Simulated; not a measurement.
# TeAg, a composed functional: a self-consistent calculation at fixed positions

Program: an electronic-structure code (development build), plane waves with its own PAW datasets. The cell is a known structure type with other elements put in, at an estimated volume. It was generated, and needn't be a real material.

## Input

Lengths are in Å, energies in eV and positions fractional. Keys for the starting density, mixing and convergence are left out.

```yaml
crystal:
  lattice:
    - [0.0, 3.086694, 3.086694]
    - [3.086694, 0.0, 3.086694]
    - [3.086694, 3.086694, 0.0]
  atoms:
    - { symbol: Te, position: [0.25, 0.25, 0.25] }
    - { symbol: Ag, position: [0.0, 0.0, 0.0] }
kpoints:
  mp_grid: { grid: [3, 3, 3], shift: [0, 0, 0] }
magnetization:
  spin_polarized: false
scf:
  occupations: { method: fermi_dirac }
hamiltonian:
  pseudopotentials: { kind: paw }
  xc:
    exchange: pbe
    correlation: pbe
    exx: { coeff: 0.312, omega: 0.3 }
basis:
  ecutwfc: 420
```

## Result

The hybrid ran on the mesh above. Its free energy and density were then corrected to a 5×5×5 mesh, by adding the change that a PBE run showed between the two meshes.

- Free energy: -14579.8671 eV per cell, -7289.9335 eV per atom (its zero depends on the PAW datasets)
- Valence electrons: 35
- k-points at the start of the run: 4
- Spin: not polarised

Electrons near each atom are the smooth valence density's integral over a sphere (radii in Å: Te 1.40, Ag 1.40). The spheres may overlap, only waves up to 11 Å⁻¹ are summed, and the values aren't ionic charges.

| Atom | Electrons |
|---|---|
| Te 1 | 14.12 |
| Ag 2 | 18.21 |

Long-wave Fourier components of the smooth valence density, as the integral over the cell of the density times exp(-iG·r), in electrons:

| h k l | d, Å | Re | Im |
|---|---|---|---|
| 0 0 1 | 3.564 | 14.1 | -10.7 |
| 0 1 0 | 3.564 | 14.1 | -10.7 |
| 1 0 0 | 3.564 | 14.1 | -10.7 |
| 1 1 1 | 3.564 | 14.1 | 10.7 |
| 0 1 1 | 3.087 | 3.30 | 0.00 |
| 1 0 1 | 3.087 | 3.30 | 0.00 |
| 1 1 0 | 3.087 | 3.30 | 0.00 |
| 0 1 -1 | 2.183 | 16.1 | 0.00 |
| 1 0 -1 | 2.183 | 16.1 | 0.00 |
| 1 1 2 | 2.183 | 16.1 | 0.00 |
| 1 2 1 | 2.183 | 16.1 | 0.00 |
| 1 -1 0 | 2.183 | 16.1 | 0.00 |
| 2 1 1 | 2.183 | 16.1 | 0.00 |
| 0 1 2 | 1.861 | 7.52 | 5.40 |

This state isn't known to be the ground state.
